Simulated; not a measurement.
# NiO3K2, r2SCAN with spin-orbit coupling: a self-consistent calculation at fixed positions

Program: an electronic-structure code (development build), plane waves with its own PAW datasets. The cell is a known structure type with other elements put in, then strained and with its atoms displaced. It was generated, and needn't be a real material.

## Input

Lengths are in Å, energies in eV and positions fractional. Keys for the starting density, mixing and convergence are left out.

```yaml
crystal:
  lattice:
    - [2.635867, 2.48213, -0.054114]
    - [2.597012, -2.440925, 0.006083]
    - [1.768755, 0.154847, -11.491115]
  atoms:
    - { symbol: Ni, position: [0.700991, 0.702183, 0.498237], spin: 2, spin_axis: [0.15212, 0.01332, -0.98827] }
    - { symbol: O, position: [0.177998, 0.184394, 0.503473] }
    - { symbol: O, position: [0.850578, 0.831777, 0.322222] }
    - { symbol: K, position: [0.303847, 0.313279, 0.272736] }
    - { symbol: K, position: [0.188543, 0.171992, 0.724093] }
    - { symbol: O, position: [0.701016, 0.716877, 0.662787] }
kpoints:
  mp_grid: { grid: [5, 5, 2], shift: [0.5, 0.0, 0.5] }
magnetization:
  noncollinear: true
  spin_orbit: true
scf:
  occupations: { method: fermi_dirac }
hamiltonian:
  pseudopotentials: { kind: paw_fr }
  xc: r2scan
basis:
  ecutwfc: 500
```

## Result

- Free energy: -10629.3367 eV per cell, -1771.5561 eV per atom (its zero depends on the PAW datasets)
- Energy extrapolated to zero smearing: -10629.2933 eV per cell
- Valence electrons: 54
- k-points at the start of the run: 50
- Spin: spinor wavefunctions
- Total spin moment of the cell: about (0.6, 0.1, -4.0) μB

Electrons near each atom are the smooth valence density's integral over a sphere (radii in Å: Ni 1.38, O 0.95, K 1.40). The spheres may overlap, only waves up to 11 Å⁻¹ are summed, and the values aren't ionic charges. The spin moments are the program's own, under a smooth weight round each atom that overlaps its neighbours', so an atom can show some of a neighbour's spin and they needn't add up to the total.

| Atom | Electrons | Spin moment (x, y, z), μB |
|---|---|---|
| Ni 1 | 17.07 | 0.27, 0.02, -1.75 |
| O 2 | 5.37 | 0.13, 0.01, -0.85 |
| O 3 | 5.50 | 0.10, 0.01, -0.65 |
| K 4 | 7.95 | 0.00, 0.00, -0.02 |
| K 5 | 7.92 | 0.00, 0.00, -0.01 |
| O 6 | 5.52 | 0.10, 0.01, -0.69 |

Long-wave Fourier components of the smooth valence density, as its integral over the cell times exp(-iG·r), in electrons:

| h k l | d, Å | Re | Im |
|---|---|---|---|
| 0 0 1 | 11.472 | -32.0 | -0.38 |
| 0 0 2 | 5.736 | 1.50 | -0.77 |
| 0 0 3 | 3.824 | -4.10 | 1.46 |
| 1 0 0 | 3.584 | -0.48 | 7.13 |
| 1 0 1 | 3.554 | 1.29 | -11.6 |
| 0 1 0 | 3.542 | -0.35 | 7.91 |
| 0 1 1 | 3.477 | 1.35 | -10.0 |
| 1 0 -1 | 3.301 | 1.88 | -11.7 |
| 0 1 -1 | 3.299 | 1.83 | -13.5 |
| 1 0 2 | 3.233 | -3.04 | 16.3 |
| 0 1 2 | 3.147 | -3.29 | 14.5 |
| 0 1 -2 | 2.896 | -3.68 | 11.6 |
| 1 0 -2 | 2.877 | -3.59 | 11.2 |
| 0 0 4 | 2.868 | 21.9 | -0.15 |

This state isn't known to be the ground state.
